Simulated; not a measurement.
# Si2Ti6B, PBE: a self-consistent calculation at fixed positions

Program: an electronic-structure code (development build), plane waves with its own PAW datasets. The cell matches entry 1511329 of the Crystallography Open Database, at 1.031 times its volume per atom.

## Input

Lengths are in Å, energies in eV and positions fractional. Keys for the starting density, mixing and convergence are left out.

```yaml
crystal:
  lattice:
    - [3.435898, 5.951148, 0.0]
    - [-3.435898, 5.951148, 0.0]
    - [0.0, 0.0, 3.372206]
  atoms:
    - { symbol: Si, position: [0.3333, 0.3334, 0.5] }
    - { symbol: Si, position: [0.6667, 0.6666, 0.5] }
    - { symbol: Ti, position: [0.5996, 0.4004, 0.0] }
    - { symbol: Ti, position: [0.4004, 0.0, 0.0] }
    - { symbol: Ti, position: [0.0, 0.5996, 0.0] }
    - { symbol: Ti, position: [0.2418, 0.7582, 0.5] }
    - { symbol: Ti, position: [0.7582, 0.0, 0.5] }
    - { symbol: Ti, position: [0.0, 0.2418, 0.5] }
    - { symbol: B, position: [0.0, 0.0, 0.0] }
kpoints:
  mp_grid: { grid: [3, 3, 5], shift: [0.0, 0.0, 0.0] }
magnetization:
  spin_polarized: false
scf:
  occupations: { method: fermi_dirac }
  lower_state_search: "off"
hamiltonian:
  pseudopotentials: { kind: paw }
  xc: pbe
basis:
  ecutwfc: 420
```

## Result

- Free energy: -16431.4823 eV per cell, -1825.7203 eV per atom (its zero depends on the PAW datasets)
- Energy extrapolated to zero smearing: -16431.3695 eV per cell
- Valence electrons: 83
- k-points at the start of the run: 12
- Spin: not polarised

Electrons near each atom are the smooth valence density's integral over a sphere (radii in Å: Si 1.40, Ti 1.40, B 1.15). The spheres may overlap, only waves up to 11 Å⁻¹ are summed, and the values aren't ionic charges.

| Atom | Electrons |
|---|---|
| Si 1 | 3.57 |
| Si 2 | 3.57 |
| Ti 3 | 10.90 |
| Ti 4 | 10.90 |
| Ti 5 | 10.90 |
| Ti 6 | 11.02 |
| Ti 7 | 11.02 |
| Ti 8 | 11.02 |
| B 9 | 2.80 |

Long-wave Fourier components of the smooth valence density, as its integral over the cell times exp(-iG·r), in electrons:

| h k l | d, Å | Re | Im |
|---|---|---|---|
| 0 1 0 | 5.951 | 4.58 | 0.00 |
| 1 1 0 | 5.951 | 4.58 | 0.00 |
| 1 0 0 | 5.951 | 4.58 | 0.00 |
| 1 2 0 | 3.436 | -12.9 | -1.85 |
| 1 -1 0 | 3.436 | -12.9 | -1.85 |
| 2 1 0 | 3.436 | -12.9 | 1.85 |
| 0 0 1 | 3.372 | -1.34 | 0.00 |
| 0 2 0 | 2.976 | 4.96 | 0.00 |
| 2 2 0 | 2.976 | 4.96 | 0.00 |
| 2 0 0 | 2.976 | 4.96 | 0.00 |
| 0 1 1 | 2.934 | -9.96 | 0.00 |
| 0 1 -1 | 2.934 | -9.96 | 0.00 |
| 1 1 1 | 2.934 | -9.96 | 0.00 |
| 1 1 -1 | 2.934 | -9.96 | 0.00 |

This state isn't known to be the ground state.
